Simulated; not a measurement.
# BrGe2Na2, PBE: a self-consistent calculation at fixed positions

Program: an electronic-structure code (development build), plane waves with its own PAW datasets. The cell is a known structure type with other elements put in, then strained and with its atoms displaced. It was generated, and needn't be a real material.

## Input

Lengths are in Å, energies in eV and positions fractional. Keys for the starting density, mixing and convergence are left out.

```yaml
crystal:
  lattice:
    - [2.306153, 3.983374, -0.052746]
    - [-2.247154, 3.949311, -0.018696]
    - [-0.057598, -0.069772, 7.521797]
  atoms:
    - { symbol: Br, position: [0.043232, 0.917584, 0.021956] }
    - { symbol: Ge, position: [0.367194, 0.298822, 0.231329] }
    - { symbol: Ge, position: [0.643834, 0.669342, 0.704653] }
    - { symbol: Na, position: [0.301186, 0.384149, 0.65843] }
    - { symbol: Na, position: [0.678199, 0.620179, 0.352196] }
kpoints:
  mp_grid: { grid: [5, 5, 3], shift: [0.0, 0.0, 0.0] }
magnetization:
  spin_polarized: false
scf:
  occupations: { method: fermi_dirac }
  lower_state_search: "off"
hamiltonian:
  pseudopotentials: { kind: paw }
  xc: pbe
basis:
  ecutwfc: 420
```

## Result

- Free energy: -14343.3015 eV per cell, -2868.6603 eV per atom (its zero depends on the PAW datasets)
- Energy extrapolated to zero smearing: -14343.2410 eV per cell
- Valence electrons: 53
- k-points at the start of the run: 38
- Spin: not polarised

Electrons near each atom are the smooth valence density's integral over a sphere (radii in Å: Br 1.40, Ge 1.40, Na 1.40). The spheres may overlap, only waves up to 11 Å⁻¹ are summed, and the values aren't ionic charges.

| Atom | Electrons |
|---|---|
| Br 1 | 5.93 |
| Ge 2 | 12.50 |
| Ge 3 | 12.60 |
| Na 4 | 8.49 |
| Na 5 | 8.46 |

Long-wave Fourier components of the smooth valence density, as its integral over the cell times exp(-iG·r), in electrons:

| h k l | d, Å | Re | Im |
|---|---|---|---|
| 0 0 1 | 7.520 | -5.76 | -0.87 |
| 1 0 0 | 3.974 | -15.6 | -0.94 |
| 1 1 0 | 3.966 | -10.7 | 0.06 |
| 0 1 0 | 3.924 | -15.7 | 1.35 |
| 0 0 2 | 3.760 | -20.6 | -9.09 |
| 1 0 -1 | 3.546 | 12.6 | -5.20 |
| 1 1 -1 | 3.534 | -0.69 | 4.95 |
| 0 1 1 | 3.484 | -0.47 | -4.73 |
| 1 1 1 | 3.482 | 14.2 | 5.29 |
| 1 0 1 | 3.482 | 2.52 | -3.43 |
| 0 1 -1 | 3.473 | 20.6 | 0.18 |
| 1 0 -2 | 2.762 | 23.4 | -2.25 |
| 1 1 -2 | 2.753 | 2.53 | -3.52 |
| 0 1 2 | 2.720 | 6.09 | 5.67 |

This state isn't known to be the ground state.
